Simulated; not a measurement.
# LuNi5, HSE06: a self-consistent calculation at fixed positions

Program: an electronic-structure code (development build), plane waves with its own PAW datasets. The cell is strained, with displaced atoms. It was generated, and needn't be a real material.

## Input

Lengths are in Å, energies in eV and positions fractional. Keys for the starting density, mixing and convergence are left out.

```yaml
crystal:
  lattice:
    - [4.795986, -0.014103, 0.054886]
    - [-2.410206, 4.117033, -0.028136]
    - [0.045065, -0.000657, 3.918305]
  atoms:
    - { symbol: Lu, position: [0.000415, 0.981057, 0.0111] }
    - { symbol: Ni, position: [0.510993, 0.997697, 0.520804] }
    - { symbol: Ni, position: [0.473118, 0.473612, 0.506772] }
    - { symbol: Ni, position: [0.010638, 0.516059, 0.461296] }
    - { symbol: Ni, position: [0.313747, 0.662169, 0.040111] }
    - { symbol: Ni, position: [0.649012, 0.332185, 0.020808] }
kpoints:
  mp_grid: { grid: [3, 3, 3], shift: [0, 0, 0] }
magnetization:
  spin_polarized: false
scf:
  occupations: { method: fermi_dirac }
hamiltonian:
  pseudopotentials: { kind: paw }
  xc: hse06
basis:
  ecutwfc: 420
```

## Result

The hybrid ran on the mesh above. Its free energy and density were then corrected to a 4×5×5 mesh, by adding the change that a PBE run showed between the two meshes.

- Free energy: -43920.9724 eV per cell, -7320.1621 eV per atom (its zero depends on the PAW datasets)
- Valence electrons: 115
- k-points at the start of the run: 14
- Spin: not polarised

Electrons near each atom are the smooth valence density's integral over a sphere (radii in Å: Lu 1.40, Ni 1.38). The spheres may overlap, only waves up to 11 Å⁻¹ are summed, and the values aren't ionic charges.

| Atom | Electrons |
|---|---|
| Lu 1 | 22.93 |
| Ni 2 | 18.00 |
| Ni 3 | 18.01 |
| Ni 4 | 18.22 |
| Ni 5 | 18.22 |
| Ni 6 | 18.04 |

Long-wave Fourier components of the smooth valence density, as its integral over the cell times exp(-iG·r), in electrons:

| h k l | d, Å | Re | Im |
|---|---|---|---|
| 1 -1 0 | 4.152 | -10.8 | -3.17 |
| 1 0 0 | 4.131 | -10.4 | -4.40 |
| 0 1 0 | 4.110 | -11.0 | 1.32 |
| 0 0 1 | 3.917 | 4.38 | -8.19 |
| 1 -1 1 | 2.878 | 17.2 | -0.76 |
| 1 0 1 | 2.871 | 15.3 | -3.44 |
| 0 1 -1 | 2.836 | 14.1 | -3.66 |
| 0 1 1 | 2.835 | 17.8 | 7.99 |
| 1 -1 -1 | 2.821 | 15.6 | -7.78 |
| 1 0 -1 | 2.815 | 18.9 | 5.21 |
| 2 -1 0 | 2.397 | 26.1 | -0.12 |
| 1 -2 0 | 2.385 | 26.2 | 3.20 |
| 1 1 0 | 2.373 | 25.7 | 11.5 |
| 2 -2 0 | 2.076 | 34.1 | -6.29 |

This state isn't known to be the ground state.
